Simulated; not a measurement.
# C2Re2, a composed functional +U: a self-consistent calculation at fixed positions

Program: an electronic-structure code (development build), plane waves with its own PAW datasets. The cell is a known structure type with other elements put in, at an estimated volume. It was generated, and needn't be a real material.

## Input

Lengths are in Å, energies in eV and positions fractional. Keys for the starting density, mixing and convergence are left out.

```yaml
crystal:
  lattice:
    - [0.0, 2.35420853, 2.35420853]
    - [2.35420853, 0.0, 2.35420853]
    - [4.70841706, 4.70841706, 0.0]
  atoms:
    - { symbol: C, position: [0.0, 0.0, 0.0] }
    - { symbol: C, position: [0.0, 0.0, 0.5] }
    - { symbol: Re, position: [0.25, 0.25, 0.125], spin: -0.06 }
    - { symbol: Re, position: [0.25, 0.25, 0.625], spin: -0.06 }
kpoints:
  mp_grid: { grid: [7, 7, 4], shift: [0.5, 0.5, 0.0] }
magnetization:
  spin_polarized: true
scf:
  occupations: { method: gaussian, width: 0.018 }
  lower_state_search: "off"
hamiltonian:
  pseudopotentials: { kind: paw }
  xc:
    exchange: { pbe: { weight: 1.0, kappa: 0.75, mu: 0.1116 } }
    correlation: { pbe: 1.0 }
  hubbard:
    projectors: all-electron-ortho-atomic
    sites: [{ species: Re, l: d, u_eff: 3.74 }]
basis:
  ecutwfc: 420
```

## Result

- Free energy: -21885.3812 eV per cell, -5471.3453 eV per atom (its zero depends on the PAW datasets)
- Valence electrons: 38
- Spin: collinear
- Total spin moment of the cell: about -3.3 μB

Electrons near each atom are the smooth valence density's integral over a sphere (radii in Å: C 1.06, Re 1.40). The spheres may overlap, only waves up to 11 Å⁻¹ are summed, and the values aren't ionic charges. The spin moments are the program's own, from other spheres that don't overlap.

| Atom | Electrons | Spin moment, μB |
|---|---|---|
| C 1 | 4.13 | 0.12 |
| C 2 | 4.13 | 0.12 |
| Re 3 | 13.98 | -1.02 |
| Re 4 | 13.98 | -1.02 |

Long-wave Fourier components of the smooth valence density, as its integral over the cell times exp(-iG·r), in electrons:

| h k l | d, Å | Re | Im |
|---|---|---|---|
| 0 0 2 | 2.718 | 4.23 | -14.6 |
| 0 1 0 | 2.718 | 4.23 | -14.6 |
| 1 0 0 | 2.718 | 4.23 | -14.6 |
| 1 1 2 | 2.718 | 4.23 | 14.6 |
| 0 1 2 | 2.354 | -8.67 | 0.00 |
| 1 0 2 | 2.354 | -8.67 | 0.00 |
| 1 1 0 | 2.354 | -8.68 | 0.00 |
| 1 2 2 | 1.665 | 7.54 | 0.00 |
| 2 1 2 | 1.665 | 7.54 | 0.00 |
| 0 1 -2 | 1.665 | 7.54 | 0.00 |
| 1 0 -2 | 1.665 | 7.54 | 0.00 |
| 1 1 4 | 1.665 | 7.53 | 0.00 |
| 1 -1 0 | 1.665 | 7.52 | 0.00 |
| 0 1 4 | 1.420 | 0.57 | 3.81 |

This state isn't known to be the ground state.
